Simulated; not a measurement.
# Br6Rb2HfCl, PBE: a self-consistent calculation at fixed positions

Program: an electronic-structure code (development build), plane waves with its own PAW datasets. The cell is a crystal's, with a point defect. It was generated, and needn't be a real material.

## Input

Lengths are in Å, energies in eV and positions fractional. Keys for the starting density, mixing and convergence are left out.

```yaml
crystal:
  lattice:
    - [-0.008098, 5.73787, 5.651337]
    - [5.651032, 0.05163, 5.59161]
    - [5.671052, 5.698163, 0.031609]
  atoms:
    - { symbol: Br, position: [0.749366, 0.265139, 0.191959] }
    - { symbol: Br, position: [0.262066, 0.7584, 0.223588] }
    - { symbol: Br, position: [0.270057, 0.760624, 0.71302] }
    - { symbol: Br, position: [0.742207, 0.248217, 0.777056] }
    - { symbol: Br, position: [0.268448, 0.234528, 0.747661] }
    - { symbol: Br, position: [0.790049, 0.711694, 0.242727] }
    - { symbol: Rb, position: [0.224936, 0.249909, 0.264309] }
    - { symbol: Rb, position: [0.754308, 0.753466, 0.749707] }
    - { symbol: Hf, position: [0.96398, 0.019022, 0.034132] }
    - { symbol: Cl, position: [0.58507, 0.418219, 0.469841] }
kpoints:
  mp_grid: { grid: [3, 3, 3], shift: [0.0, 0.0, 0.0] }
magnetization:
  spin_polarized: false
scf:
  occupations: { method: fermi_dirac }
  lower_state_search: "off"
hamiltonian:
  pseudopotentials: { kind: paw }
  xc: pbe
total_charge: 2
basis:
  ecutwfc: 420
```

## Result

- Free energy: -40050.6069 eV per cell, -4005.0607 eV per atom (its zero depends on the PAW datasets)
- Energy extrapolated to zero smearing: -40050.4192 eV per cell
- Valence electrons: 91
- k-points at the start of the run: 14
- Spin: not polarised

Electrons near each atom are the smooth valence density's integral over a sphere (radii in Å: Br 1.40, Rb 1.40, Hf 1.40, Cl 1.28). The spheres may overlap, only waves up to 11 Å⁻¹ are summed, and the values aren't ionic charges.

| Atom | Electrons |
|---|---|
| Br 1 | 6.17 |
| Br 2 | 5.90 |
| Br 3 | 5.79 |
| Br 4 | 5.93 |
| Br 5 | 5.86 |
| Br 6 | 5.93 |
| Rb 7 | 7.40 |
| Rb 8 | 7.40 |
| Hf 9 | 23.70 |
| Cl 10 | 5.95 |

Long-wave Fourier components of the smooth valence density, as its integral over the cell times exp(-iG·r), in electrons:

| h k l | d, Å | Re | Im |
|---|---|---|---|
| 1 0 0 | 6.570 | 18.1 | 8.06 |
| 1 1 1 | 6.557 | 18.3 | -3.22 |
| 0 0 1 | 6.509 | 19.0 | -5.70 |
| 0 1 0 | 6.478 | 17.4 | -5.66 |
| 1 0 1 | 5.692 | 24.4 | -0.90 |
| 0 1 1 | 5.665 | 22.8 | -3.44 |
| 1 1 0 | 5.605 | 24.9 | -0.21 |
| 2 1 1 | 4.026 | 26.6 | 4.23 |
| 1 1 2 | 4.019 | 27.3 | -8.08 |
| 1 -1 0 | 4.011 | 23.1 | 0.61 |
| 1 0 -1 | 3.994 | 24.6 | 11.4 |
| 1 2 1 | 3.974 | 25.8 | -4.31 |
| 0 1 -1 | 3.962 | 26.4 | -0.34 |
| 2 1 2 | 3.442 | 16.1 | -0.38 |

This state isn't known to be the ground state.
